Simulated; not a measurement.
# O8In4Ag4, PBE: a self-consistent calculation at fixed positions

Program: an electronic-structure code (development build), plane waves with its own PAW datasets. The cell is a slab in vacuum. It was generated, and needn't be a real material.

## Input

Lengths are in Å, energies in eV and positions fractional. Keys for the starting density, mixing and convergence are left out.

```yaml
crystal:
  lattice:
    - [12.769713, 0.0, 0.0]
    - [-0.005796, 3.413541, 0.0]
    - [0.0, 0.0, 18.102576]
  atoms:
    - { symbol: O, position: [0.088666, 0.79732, 0.13836] }
    - { symbol: O, position: [0.107911, 0.212242, 0.295626] }
    - { symbol: O, position: [0.600435, 0.757594, 0.028041] }
    - { symbol: O, position: [0.594809, 0.244384, 0.184737] }
    - { symbol: O, position: [0.42637, 0.817294, 0.146797] }
    - { symbol: O, position: [0.451085, 0.221344, 0.304477] }
    - { symbol: O, position: [0.920991, 0.815703, 0.036232] }
    - { symbol: O, position: [0.902133, 0.274484, 0.189705] }
    - { symbol: In, position: [0.016697, 0.289059, 0.066466] }
    - { symbol: In, position: [0.012908, 0.762654, 0.245262] }
    - { symbol: In, position: [0.492215, 0.3147, 0.075902] }
    - { symbol: In, position: [0.503095, 0.687307, 0.247597] }
    - { symbol: Ag, position: [0.266139, 0.782427, 0.15018] }
    - { symbol: Ag, position: [0.238635, 0.243781, 0.303964] }
    - { symbol: Ag, position: [0.75628, 0.735406, 0.022747] }
    - { symbol: Ag, position: [0.747401, 0.276321, 0.184665] }
kpoints:
  mp_grid: { grid: [2, 5, 1], shift: [0.0, 0.5, 0.0] }
magnetization:
  spin_polarized: false
scf:
  occupations: { method: fermi_dirac }
  lower_state_search: "off"
hamiltonian:
  pseudopotentials: { kind: paw }
  xc: pbe
basis:
  ecutwfc: 420
```

## Result

- Free energy: -57280.8377 eV per cell, -3580.0524 eV per atom (its zero depends on the PAW datasets)
- Energy extrapolated to zero smearing: -57280.7657 eV per cell
- Valence electrons: 176
- k-points at the start of the run: 6
- Spin: not polarised

Electrons near each atom are the smooth valence density's integral over a sphere (radii in Å: O 0.95, In 1.40, Ag 1.40). The spheres may overlap, only waves up to 11 Å⁻¹ are summed, and the values aren't ionic charges.

| Atom | Electrons |
|---|---|
| O 1 | 5.55 |
| O 2 | 5.80 |
| O 3 | 5.51 |
| O 4 | 5.61 |
| O 5 | 5.62 |
| O 6 | 5.55 |
| O 7 | 5.56 |
| O 8 | 5.52 |
| In 9 | 11.32 |
| In 10 | 11.31 |
| In 11 | 11.26 |
| In 12 | 11.57 |
| Ag 13 | 18.00 |
| Ag 14 | 18.63 |
| Ag 15 | 18.04 |
| Ag 16 | 18.25 |

Long-wave Fourier components of the smooth valence density, as its integral over the cell times exp(-iG·r), in electrons:

| h k l | d, Å | Re | Im |
|---|---|---|---|
| 0 0 1 | 18.103 | 74.3 | -123 |
| 1 0 0 | 12.770 | -1.25 | -0.66 |
| 1 0 1 | 10.435 | -16.0 | 28.1 |
| 1 0 -1 | 10.435 | 16.8 | 23.9 |
| 0 0 2 | 9.051 | -33.1 | -61.3 |
| 1 0 2 | 7.384 | 18.0 | 32.0 |
| 1 0 -2 | 7.384 | -12.9 | 28.7 |
| 2 0 0 | 6.385 | -3.08 | -5.10 |
| 0 0 3 | 6.034 | -1.25 | 2.39 |
| 2 0 1 | 6.021 | -4.38 | 3.05 |
| 2 0 -1 | 6.021 | 4.99 | 0.50 |
| 1 0 3 | 5.456 | 9.89 | 0.80 |
| 1 0 -3 | 5.456 | -1.58 | 0.37 |
| 2 0 2 | 5.217 | 5.04 | 2.26 |

This state isn't known to be the ground state.
